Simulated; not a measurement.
# In, r2SCAN: a self-consistent calculation at fixed positions

Program: an electronic-structure code (development build), plane waves with its own PAW datasets. The system is an isolated atom, molecule or cluster in a periodic box.

## Input

Lengths are in Å, energies in eV and positions fractional. Keys for the starting density, mixing and convergence are left out.

```yaml
crystal:
  lattice:
    - [11.055254, 0.0, 0.0]
    - [0.0, 11.818997, 0.0]
    - [0.0, 0.0, 9.277502]
  atoms:
    - { symbol: In, position: [0.579251, 0.177044, 0.109175] }
kpoints:
  mp_grid: { grid: [1, 1, 1], shift: [0.0, 0.0, 0.0] }
magnetization:
  spin_polarized: false
scf:
  occupations: { method: fermi_dirac, width: 0.0764 }
  lower_state_search: "off"
hamiltonian:
  pseudopotentials: { kind: paw }
  xc: r2scan
basis:
  ecutwfc: 500
```

## Result

- Free energy: -5609.1245 eV per cell, -5609.1245 eV per atom (its zero depends on the PAW datasets)
- Energy extrapolated to zero smearing: -5609.0261 eV per cell
- Valence electrons: 13
- k-points at the start of the run: 1
- Spin: not polarised

Electrons near each atom are the smooth valence density's integral over a sphere (radii in Å: In 1.40). The spheres may overlap, only waves up to 11 Å⁻¹ are summed, and the values aren't ionic charges.

| Atom | Electrons |
|---|---|
| In 1 | 11.23 |

Long-wave Fourier components of the smooth valence density, as its integral over the cell times exp(-iG·r), in electrons:

| h k l | d, Å | Re | Im |
|---|---|---|---|
| 0 1 0 | 11.819 | 5.48 | -11.1 |
| 1 0 0 | 11.055 | -10.8 | 5.87 |
| 0 0 1 | 9.277 | 9.38 | -7.68 |
| 1 1 0 | 8.074 | 0.47 | 11.7 |
| 1 -1 0 | 8.074 | -9.60 | -6.77 |
| 0 1 1 | 7.298 | -2.61 | -11.3 |
| 0 1 -1 | 7.298 | 10.5 | -4.79 |
| 1 0 1 | 7.107 | -4.35 | 10.7 |
| 1 0 -1 | 7.107 | -11.3 | -2.15 |
| 1 1 1 | 6.090 | 7.33 | 8.26 |
| 1 1 -1 | 6.090 | -6.65 | 8.81 |
| 1 -1 1 | 6.090 | -11.0 | 0.79 |
| 1 -1 -1 | 6.090 | -2.95 | -10.6 |
| 0 2 0 | 5.910 | -6.61 | -8.61 |

This state isn't known to be the ground state.
